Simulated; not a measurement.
# O9C3Ca2Na2, r2SCAN: a self-consistent calculation at fixed positions

Program: an electronic-structure code (development build), plane waves with its own PAW datasets. The cell is strained, with displaced atoms. It was generated, and needn't be a real material.

## Input

Lengths are in Å, energies in eV and positions fractional. Keys for the starting density, mixing and convergence are left out.

```yaml
crystal:
  lattice:
    - [-5.000449, -0.007685, 0.003338]
    - [-0.010947, -5.555842, 3.548214]
    - [0.006161, 5.550865, 3.540486]
  atoms:
    - { symbol: O, position: [0.503191, 0.877448, 0.275034] }
    - { symbol: O, position: [0.495771, 0.271382, 0.877642] }
    - { symbol: O, position: [0.271388, 0.870039, 0.563951] }
    - { symbol: O, position: [0.727382, 0.564982, 0.870327] }
    - { symbol: O, position: [0.729618, 0.871989, 0.565867] }
    - { symbol: O, position: [0.274772, 0.566017, 0.872191] }
    - { symbol: C, position: [0.498694, 0.878917, 0.467819] }
    - { symbol: C, position: [0.502389, 0.465006, 0.876188] }
    - { symbol: O, position: [0.996021, 0.039254, 0.043058] }
    - { symbol: O, position: [0.994494, 0.209837, 0.415023] }
    - { symbol: O, position: [0.00209, 0.409871, 0.214842] }
    - { symbol: C, position: [0.001382, 0.227802, 0.2277] }
    - { symbol: Ca, position: [0.996642, 0.211782, 0.779961] }
    - { symbol: Ca, position: [0.998791, 0.778107, 0.209964] }
    - { symbol: Na, position: [0.499855, 0.926726, 0.925973] }
    - { symbol: Na, position: [0.998389, 0.613196, 0.614779] }
kpoints:
  mp_grid: { grid: [4, 3, 3], shift: [0.0, 0.5, 0.5] }
magnetization:
  spin_polarized: false
scf:
  occupations: { method: fermi_dirac }
  lower_state_search: "off"
hamiltonian:
  pseudopotentials: { kind: paw }
  xc: r2scan
basis:
  ecutwfc: 500
```

## Result

- Free energy: -12505.0662 eV per cell, -781.5666 eV per atom (its zero depends on the PAW datasets)
- Energy extrapolated to zero smearing: -12505.0662 eV per cell
- Valence electrons: 104
- k-points at the start of the run: 19
- Spin: not polarised

Electrons near each atom are the smooth valence density's integral over a sphere (radii in Å: O 0.95, C 1.06, Ca 1.40, Na 1.40). The spheres may overlap, only waves up to 11 Å⁻¹ are summed, and the values aren't ionic charges.

| Atom | Electrons |
|---|---|
| O 1 | 6.01 |
| O 2 | 5.98 |
| O 3 | 5.96 |
| O 4 | 5.97 |
| O 5 | 5.95 |
| O 6 | 5.96 |
| C 7 | 5.77 |
| C 8 | 5.74 |
| O 9 | 5.96 |
| O 10 | 5.99 |
| O 11 | 6.06 |
| C 12 | 6.03 |
| Ca 13 | 8.43 |
| Ca 14 | 8.44 |
| Na 15 | 8.30 |
| Na 16 | 8.47 |

Long-wave Fourier components of the smooth valence density, as the integral over the cell of the density times exp(-iG·r), in electrons:

| h k l | d, Å | Re | Im |
|---|---|---|---|
| 0 1 0 | 5.979 | 7.05 | 8.53 |
| 0 0 1 | 5.972 | 6.74 | 8.67 |
| 0 1 -1 | 5.553 | -8.34 | 0.20 |
| 1 0 0 | 5.000 | 14.9 | 0.52 |
| 1 1 0 | 3.841 | -8.86 | -10.8 |
| 1 0 -1 | 3.835 | -9.10 | 11.0 |
| 1 0 1 | 3.833 | -9.17 | -11.3 |
| 1 -1 0 | 3.831 | -9.00 | 11.3 |
| 1 1 -1 | 3.722 | 11.3 | 0.32 |
| 1 -1 1 | 3.710 | 12.0 | -0.20 |
| 0 1 1 | 3.544 | -2.09 | -16.3 |
| 0 2 -1 | 3.284 | -2.40 | -10.4 |
| 0 1 -2 | 3.280 | -2.00 | 10.4 |
| 0 2 0 | 2.990 | -1.76 | 8.30 |

This state isn't known to be the ground state.
